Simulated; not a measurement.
# Tl2Na4Cl2O6, a composed functional: a self-consistent calculation at fixed positions

Program: an electronic-structure code (development build), plane waves with its own PAW datasets. The cell is a known structure type with other elements put in, at an estimated volume. It was generated, and needn't be a real material.

## Input

Lengths are in Å, energies in eV and positions fractional. Keys for the starting density, mixing and convergence are left out.

```yaml
crystal:
  lattice:
    - [3.821061, 0.0, 0.0]
    - [-1.910531, 3.309138, 0.0]
    - [0.0, 0.0, 18.331169]
  atoms:
    - { symbol: Tl, position: [0.66667, 0.33333, 0.75] }
    - { symbol: Tl, position: [0.33333, 0.66667, 0.25] }
    - { symbol: Na, position: [0.33333, 0.66667, 0.60842] }
    - { symbol: Na, position: [0.66667, 0.33333, 0.10842] }
    - { symbol: Na, position: [0.33333, 0.66667, 0.89158] }
    - { symbol: Na, position: [0.66667, 0.33333, 0.39158] }
    - { symbol: Cl, position: [0.0, 0.0, 0.5] }
    - { symbol: Cl, position: [0.0, 0.0, 0.0] }
    - { symbol: O, position: [0.66667, 0.33333, 0.6353] }
    - { symbol: O, position: [0.33333, 0.66667, 0.1353] }
    - { symbol: O, position: [0.66667, 0.33333, 0.8647] }
    - { symbol: O, position: [0.33333, 0.66667, 0.3647] }
    - { symbol: O, position: [0.33333, 0.66667, 0.75] }
    - { symbol: O, position: [0.66667, 0.33333, 0.25] }
kpoints:
  mp_grid: { grid: [5, 5, 1], shift: [0.0, 0.0, 0.5] }
magnetization:
  spin_polarized: false
scf:
  occupations: { method: cold, width: 0.0592 }
  lower_state_search: "off"
hamiltonian:
  pseudopotentials: { kind: paw }
  xc: { exchange: { b88: 0.78, rpw86: 0.22 }, correlation: vwn5 }
basis:
  ecutwfc: 420
```

## Result

- Free energy: -34860.7930 eV per cell, -2490.0566 eV per atom (its zero depends on the PAW datasets)
- Energy extrapolated to zero smearing: -34860.7918 eV per cell
- Valence electrons: 112
- k-points at the start of the run: 5
- Spin: not polarised

Electrons near each atom are the smooth valence density's integral over a sphere (radii in Å: Tl 1.40, Na 1.40, Cl 1.28, O 0.95). The spheres may overlap, only waves up to 11 Å⁻¹ are summed, and the values aren't ionic charges.

| Atom | Electrons |
|---|---|
| Tl 1 | 11.46 |
| Tl 2 | 11.46 |
| Na 3 | 8.44 |
| Na 4 | 8.44 |
| Na 5 | 8.44 |
| Na 6 | 8.44 |
| Cl 7 | 6.09 |
| Cl 8 | 6.09 |
| O 9 | 5.52 |
| O 10 | 5.52 |
| O 11 | 5.52 |
| O 12 | 5.52 |
| O 13 | 5.60 |
| O 14 | 5.60 |

Long-wave Fourier components of the smooth valence density, as its integral over the cell times exp(-iG·r), in electrons:

| h k l | d, Å | Re | Im |
|---|---|---|---|
| 0 0 2 | 9.166 | -18.2 | 0.00 |
| 0 0 4 | 4.583 | -8.95 | 0.00 |
| 0 1 0 | 3.309 | -27.8 | 0.00 |
| 1 0 0 | 3.309 | -27.8 | 0.00 |
| 1 -1 0 | 3.309 | -27.8 | 0.00 |
| 0 1 1 | 3.256 | 1.87 | 0.00 |
| 0 1 -1 | 3.256 | -1.87 | 0.00 |
| 1 0 1 | 3.256 | -1.87 | 0.00 |
| 1 0 -1 | 3.256 | 1.87 | 0.00 |
| 1 -1 1 | 3.256 | 1.87 | 0.00 |
| 1 -1 -1 | 3.256 | -1.87 | 0.00 |
| 0 1 2 | 3.112 | 17.6 | 0.00 |
| 0 1 -2 | 3.112 | 17.6 | 0.00 |
| 1 0 2 | 3.112 | 17.6 | 0.00 |

This state isn't known to be the ground state.
